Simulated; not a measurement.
# SrMnO3, r2SCAN0: a self-consistent calculation at fixed positions

Program: an electronic-structure code (development build), plane waves with its own PAW datasets. The cell is a known structure type with other elements put in, at an estimated volume. It was generated, and needn't be a real material.

## Input

Lengths are in Å, energies in eV and positions fractional. Keys for the starting density, mixing and convergence are left out.

```yaml
crystal:
  lattice:
    - [3.84386597, 0.0, 0.0]
    - [0.0, 3.84386597, 0.0]
    - [0.0, 0.0, 3.84386597]
  atoms:
    - { symbol: Sr, position: [0.0, 0.0, 0.0] }
    - { symbol: Mn, position: [0.5, 0.5, 0.5], spin: 4.5 }
    - { symbol: O, position: [0.5, 0.0, 0.5] }
    - { symbol: O, position: [0.0, 0.5, 0.5] }
    - { symbol: O, position: [0.5, 0.5, 0.0] }
kpoints:
  mp_grid: { grid: [5, 5, 5], shift: [0, 0, 0] }
magnetization:
  spin_polarized: true
scf:
  occupations: { method: fermi_dirac }
hamiltonian:
  pseudopotentials: { kind: paw }
  xc: r2scan0
basis:
  ecutwfc: 500
```

## Result

- Free energy: -9166.2359 eV per cell, -1833.2472 eV per atom (its zero depends on the PAW datasets)
- Energy extrapolated to zero smearing: -9166.2357 eV per cell
- Valence electrons: 43
- k-points at the start of the run: 10
- Spin: collinear
- Total spin moment of the cell: about 3.0 μB

Electrons near each atom are the smooth valence density's integral over a sphere (radii in Å: Sr 1.40, Mn 1.40, O 0.95). The spheres may overlap, only waves up to 11 Å⁻¹ are summed, and the values aren't ionic charges. The spin moments are the program's own, from other spheres that don't overlap.

| Atom | Electrons | Spin moment, μB |
|---|---|---|
| Sr 1 | 8.04 | 0.00 |
| Mn 2 | 15.45 | 2.62 |
| O 3 | 5.77 | 0.03 |
| O 4 | 5.77 | 0.03 |
| O 5 | 5.77 | 0.03 |

Long-wave Fourier components of the smooth valence density, as its integral over the cell times exp(-iG·r), in electrons:

| h k l | d, Å | Re | Im |
|---|---|---|---|
| 0 0 1 | 3.844 | -10.6 | 0.00 |
| 0 1 0 | 3.844 | -10.6 | 0.00 |
| 1 0 0 | 3.844 | -10.6 | 0.00 |
| 0 1 1 | 2.718 | 9.27 | 0.00 |
| 0 1 -1 | 2.718 | 9.27 | 0.00 |
| 1 0 1 | 2.718 | 9.27 | 0.00 |
| 1 0 -1 | 2.718 | 9.27 | 0.00 |
| 1 1 0 | 2.718 | 9.27 | 0.00 |
| 1 -1 0 | 2.718 | 9.27 | 0.00 |
| 1 1 1 | 2.219 | 5.24 | 0.00 |
| 1 1 -1 | 2.219 | 5.24 | 0.00 |
| 1 -1 1 | 2.219 | 5.24 | 0.00 |
| 1 -1 -1 | 2.219 | 5.24 | 0.00 |
| 0 0 2 | 1.922 | 17.7 | 0.00 |

This state isn't known to be the ground state.
